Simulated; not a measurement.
# S6Cu3LuBa2, BLYP: a self-consistent calculation at fixed positions

Program: an electronic-structure code (development build), plane waves with its own PAW datasets. The cell is a known structure type with other elements put in, then strained and with its atoms displaced. It was generated, and needn't be a real material.

## Input

Lengths are in Å, energies in eV and positions fractional. Keys for the starting density, mixing and convergence are left out.

```yaml
crystal:
  lattice:
    - [4.275779, 0.03475, 0.089146]
    - [0.03475, 4.26104, -0.082404]
    - [0.274898, -0.254106, 13.390799]
  atoms:
    - { symbol: S, position: [0.997406, 0.004099, 0.152036] }
    - { symbol: S, position: [0.002847, 0.00917, 0.844203] }
    - { symbol: Cu, position: [0.997335, 0.994556, 0.36357] }
    - { symbol: Cu, position: [0.99147, 0.005678, 0.635202] }
    - { symbol: Lu, position: [0.499043, 0.48481, 0.499493] }
    - { symbol: Ba, position: [0.497182, 0.487929, 0.19673] }
    - { symbol: Ba, position: [0.516633, 0.490311, 0.805841] }
    - { symbol: Cu, position: [0.994393, 0.003508, 0.00088] }
    - { symbol: S, position: [0.999572, 0.494393, 0.38137] }
    - { symbol: S, position: [0.509976, 0.003083, 0.380791] }
    - { symbol: S, position: [0.003456, 0.490329, 0.618375] }
    - { symbol: S, position: [0.498336, 0.995424, 0.619362] }
kpoints:
  mp_grid: { grid: [4, 4, 2], shift: [0.0, 0.5, 0.0] }
magnetization:
  spin_polarized: false
scf:
  occupations: { method: fermi_dirac }
  lower_state_search: "off"
hamiltonian:
  pseudopotentials: { kind: paw }
  xc: blyp
basis:
  ecutwfc: 420
```

## Result

- Free energy: -52045.6975 eV per cell, -4337.1415 eV per atom (its zero depends on the PAW datasets)
- Energy extrapolated to zero smearing: -52045.6571 eV per cell
- Valence electrons: 138
- k-points at the start of the run: 16
- Spin: not polarised

Electrons near each atom are the smooth valence density's integral over a sphere (radii in Å: S 1.32, Cu 1.40, Lu 1.40, Ba 1.40). The spheres may overlap, only waves up to 11 Å⁻¹ are summed, and the values aren't ionic charges.

| Atom | Electrons |
|---|---|
| S 1 | 5.62 |
| S 2 | 5.56 |
| Cu 3 | 19.35 |
| Cu 4 | 19.35 |
| Lu 5 | 23.10 |
| Ba 6 | 7.42 |
| Ba 7 | 7.40 |
| Cu 8 | 18.95 |
| S 9 | 5.75 |
| S 10 | 5.76 |
| S 11 | 5.75 |
| S 12 | 5.73 |

Long-wave Fourier components of the smooth valence density, as its integral over the cell times exp(-iG·r), in electrons:

| h k l | d, Å | Re | Im |
|---|---|---|---|
| 0 0 1 | 13.375 | -34.3 | -0.25 |
| 0 0 2 | 6.687 | 21.6 | 0.02 |
| 0 0 3 | 4.458 | 15.8 | -0.21 |
| 1 0 0 | 4.273 | 26.2 | 2.24 |
| 0 1 0 | 4.258 | 26.3 | -3.80 |
| 1 0 1 | 4.120 | 15.3 | -0.03 |
| 0 1 -1 | 4.104 | 15.1 | 1.41 |
| 1 0 -1 | 4.021 | 16.5 | 0.03 |
| 0 1 1 | 4.013 | 16.6 | 1.35 |
| 1 0 2 | 3.671 | -2.76 | -0.47 |
| 0 1 -2 | 3.657 | -1.86 | -1.08 |
| 1 0 -2 | 3.534 | -2.81 | 0.46 |
| 0 1 2 | 3.530 | -3.77 | -2.09 |
| 0 0 4 | 3.344 | -11.5 | -0.87 |

This state isn't known to be the ground state.
